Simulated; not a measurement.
# Ho2Si4Co2, PBE: a self-consistent calculation at fixed positions

Program: an electronic-structure code (development build), plane waves with its own PAW datasets. The cell is strained, with displaced atoms. It was generated, and needn't be a real material.

## Input

Lengths are in Å, energies in eV and positions fractional. Keys for the starting density, mixing and convergence are left out.

```yaml
crystal:
  lattice:
    - [3.711149, -0.055129, 0.047085]
    - [1.968103, -8.351264, -0.041947]
    - [-0.04663, -0.031774, -4.035258]
  atoms:
    - { symbol: Ho, position: [0.089604, 0.794019, 0.732144] }
    - { symbol: Ho, position: [0.923776, 0.217083, 0.248903] }
    - { symbol: Si, position: [0.225468, 0.499443, 0.206254] }
    - { symbol: Si, position: [0.724897, 0.502189, 0.745842] }
    - { symbol: Si, position: [0.477499, 0.094741, 0.748802] }
    - { symbol: Si, position: [0.528516, 0.89665, 0.24382] }
    - { symbol: Co, position: [0.683356, 0.644797, 0.263581] }
    - { symbol: Co, position: [0.306942, 0.373293, 0.750649] }
kpoints:
  mp_grid: { grid: [5, 2, 5], shift: [0.0, 0.5, 0.5] }
magnetization:
  spin_polarized: false
scf:
  occupations: { method: fermi_dirac }
  lower_state_search: "off"
hamiltonian:
  pseudopotentials: { kind: paw }
  xc: pbe
basis:
  ecutwfc: 420
```

## Result

- Free energy: -35434.0656 eV per cell, -4429.2582 eV per atom (its zero depends on the PAW datasets)
- Energy extrapolated to zero smearing: -35433.3876 eV per cell
- Valence electrons: 92
- k-points at the start of the run: 25
- Spin: not polarised

Electrons near each atom are the smooth valence density's integral over a sphere (radii in Å: Ho 1.40, Si 1.40, Co 1.39). The spheres may overlap, only waves up to 11 Å⁻¹ are summed, and the values aren't ionic charges.

| Atom | Electrons |
|---|---|
| Ho 1 | 19.09 |
| Ho 2 | 19.06 |
| Si 3 | 4.11 |
| Si 4 | 4.07 |
| Si 5 | 3.43 |
| Si 6 | 3.66 |
| Co 7 | 17.50 |
| Co 8 | 17.55 |

Long-wave Fourier components of the smooth valence density, as its integral over the cell times exp(-iG·r), in electrons:

| h k l | d, Å | Re | Im |
|---|---|---|---|
| 0 1 0 | 8.320 | -13.3 | 1.08 |
| 0 2 0 | 4.160 | -27.3 | 2.51 |
| 0 0 1 | 4.034 | -2.29 | 0.04 |
| 0 1 1 | 3.653 | -6.98 | -2.92 |
| 1 1 0 | 3.643 | 5.63 | -1.33 |
| 0 1 -1 | 3.607 | 6.60 | -2.47 |
| 1 0 0 | 3.599 | 12.7 | -1.37 |
| 1 2 0 | 3.125 | 9.07 | -0.49 |
| 1 -1 0 | 3.043 | 15.0 | 2.26 |
| 0 2 1 | 2.920 | -33.2 | 4.27 |
| 0 2 -1 | 2.873 | 36.3 | -3.53 |
| 0 3 0 | 2.773 | 0.85 | -1.73 |
| 1 1 -1 | 2.732 | 38.2 | -1.98 |
| 1 0 -1 | 2.723 | -34.0 | -0.25 |

This state isn't known to be the ground state.
